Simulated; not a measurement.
# Cu2O8H4, PBE: a self-consistent calculation at fixed positions

Program: an electronic-structure code (development build), plane waves with its own PAW datasets. The cell is a known structure type with other elements put in, then strained and with its atoms displaced. It was generated, and needn't be a real material.

## Input

Lengths are in Å, energies in eV and positions fractional. Keys for the starting density, mixing and convergence are left out.

```yaml
crystal:
  lattice:
    - [3.293193, 0.000539, -0.00686]
    - [0.000983, 6.024081, -0.002492]
    - [-1.513626, -0.003222, 7.232648]
  atoms:
    - { symbol: Cu, position: [0.501217, 0.50144, 0.500198] }
    - { symbol: Cu, position: [0.505268, 0.000958, 0.499476] }
    - { symbol: O, position: [0.103929, 0.74949, 0.443288] }
    - { symbol: O, position: [0.893217, 0.250886, 0.556758] }
    - { symbol: O, position: [0.415637, 0.436777, 0.229669] }
    - { symbol: O, position: [0.576602, 0.940705, 0.771175] }
    - { symbol: O, position: [0.571411, 0.55799, 0.769927] }
    - { symbol: O, position: [0.424557, 0.062032, 0.226581] }
    - { symbol: O, position: [0.416365, 0.250418, 0.14858] }
    - { symbol: O, position: [0.58945, 0.746225, 0.85104] }
    - { symbol: H, position: [0.405123, 0.248877, 0.004245] }
    - { symbol: H, position: [0.603133, 0.751459, 0.995602] }
    - { symbol: H, position: [0.054136, 0.744152, 0.317183] }
    - { symbol: H, position: [0.95336, 0.251659, 0.683271] }
kpoints:
  mp_grid: { grid: [6, 3, 3], shift: [0.5, 0.0, 0.5] }
magnetization:
  spin_polarized: false
scf:
  occupations: { method: fermi_dirac }
  lower_state_search: "off"
hamiltonian:
  pseudopotentials: { kind: paw }
  xc: pbe
basis:
  ecutwfc: 420
```

## Result

- Free energy: -17831.8453 eV per cell, -1273.7032 eV per atom (its zero depends on the PAW datasets)
- Energy extrapolated to zero smearing: -17831.6915 eV per cell
- Valence electrons: 90
- k-points at the start of the run: 27
- Spin: not polarised

Electrons near each atom are the smooth valence density's integral over a sphere (radii in Å: Cu 1.40, O 0.95, H 0.66). The spheres may overlap, only waves up to 11 Å⁻¹ are summed, and the values aren't ionic charges.

| Atom | Electrons |
|---|---|
| Cu 1 | 18.82 |
| Cu 2 | 18.76 |
| O 3 | 5.88 |
| O 4 | 5.88 |
| O 5 | 5.98 |
| O 6 | 5.88 |
| O 7 | 5.96 |
| O 8 | 5.98 |
| O 9 | 6.47 |
| O 10 | 6.38 |
| H 11 | 0.80 |
| H 12 | 0.80 |
| H 13 | 1.22 |
| H 14 | 1.22 |

Long-wave Fourier components of the smooth valence density, as its integral over the cell times exp(-iG·r), in electrons:

| h k l | d, Å | Re | Im |
|---|---|---|---|
| 0 0 1 | 7.229 | -36.1 | 0.00 |
| 0 1 0 | 6.024 | -0.20 | -0.20 |
| 0 1 -1 | 4.630 | 11.0 | 0.05 |
| 0 1 1 | 4.626 | -10.7 | -0.29 |
| 0 0 2 | 3.615 | 17.6 | -0.08 |
| 1 0 0 | 3.222 | -45.5 | 0.51 |
| 1 0 -1 | 3.199 | 29.2 | -0.55 |
| 0 1 -2 | 3.101 | 16.9 | 0.26 |
| 0 1 2 | 3.098 | -16.7 | 0.17 |
| 0 2 0 | 3.012 | 23.0 | -0.50 |
| 1 1 0 | 2.841 | -1.92 | 0.81 |
| 1 -1 0 | 2.841 | 1.91 | 0.40 |
| 1 1 -1 | 2.826 | -22.5 | -0.65 |
| 1 -1 -1 | 2.825 | 22.2 | -0.68 |

This state isn't known to be the ground state.
